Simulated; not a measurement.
# GeAlBaH, r2SCANh: a self-consistent calculation at fixed positions

Program: an electronic-structure code (development build), plane waves with its own PAW datasets. The cell is a crystal's, with a point defect. It was generated, and needn't be a real material.

## Input

Lengths are in Å, energies in eV and positions fractional. Keys for the starting density, mixing and convergence are left out.

```yaml
crystal:
  lattice:
    - [2.180595, 3.766835, -0.006713]
    - [-2.162371, 3.756314, 0.056848]
    - [-0.076305, 0.03475, 5.226465]
  atoms:
    - { symbol: Ge, position: [0.975356, 0.015067, 0.958418] }
    - { symbol: Al, position: [0.654506, 0.64477, 0.567591] }
    - { symbol: Ba, position: [0.336245, 0.300401, 0.476357] }
    - { symbol: H, position: [0.648648, 0.6692, 0.855543] }
kpoints:
  mp_grid: { grid: [3, 3, 2], shift: [0, 0, 0] }
magnetization:
  spin_polarized: false
scf:
  occupations: { method: gaussian, width: 0.0602 }
hamiltonian:
  pseudopotentials: { kind: paw }
  xc: r2scanh
basis:
  ecutwfc: 500
```

## Result

The hybrid ran on the mesh above. Its free energy and density were then corrected to a 5×5×4 mesh, by adding the change that an r2SCAN run showed between the two meshes.

- Free energy: -10818.1947 eV per cell, -2704.5487 eV per atom (its zero depends on the PAW datasets)
- Valence electrons: 28
- k-points at the start of the run: 10
- Spin: not polarised

Electrons near each atom are the smooth valence density's integral over a sphere (radii in Å: Ge 1.40, Al 1.40, Ba 1.40, H 0.66). The spheres may overlap, only waves up to 11 Å⁻¹ are summed, and the values aren't ionic charges.

| Atom | Electrons |
|---|---|
| Ge 1 | 12.56 |
| Al 2 | 2.66 |
| Ba 3 | 7.68 |
| H 4 | 0.65 |

Long-wave Fourier components of the smooth valence density, as the integral over the cell of the density times exp(-iG·r), in electrons:

| h k l | d, Å | Re | Im |
|---|---|---|---|
| 0 0 1 | 5.224 | 3.97 | 3.58 |
| 1 0 0 | 3.769 | 7.16 | -0.88 |
| 1 1 0 | 3.761 | 7.04 | 2.50 |
| 0 1 0 | 3.752 | 8.28 | -3.96 |
| 0 1 1 | 3.095 | 9.74 | 4.70 |
| 1 0 -1 | 3.084 | 12.7 | 2.05 |
| 1 1 1 | 3.072 | 12.6 | 0.62 |
| 1 1 -1 | 3.033 | 10.6 | -4.47 |
| 1 0 1 | 3.030 | 9.56 | 6.57 |
| 0 1 -1 | 3.002 | 11.2 | 0.01 |
| 0 0 2 | 2.612 | 10.0 | 5.59 |
| 0 1 2 | 2.177 | 6.62 | 1.27 |
| 2 1 0 | 2.176 | 9.39 | 1.98 |
| 1 -1 0 | 2.171 | 9.32 | 1.70 |

This state isn't known to be the ground state.
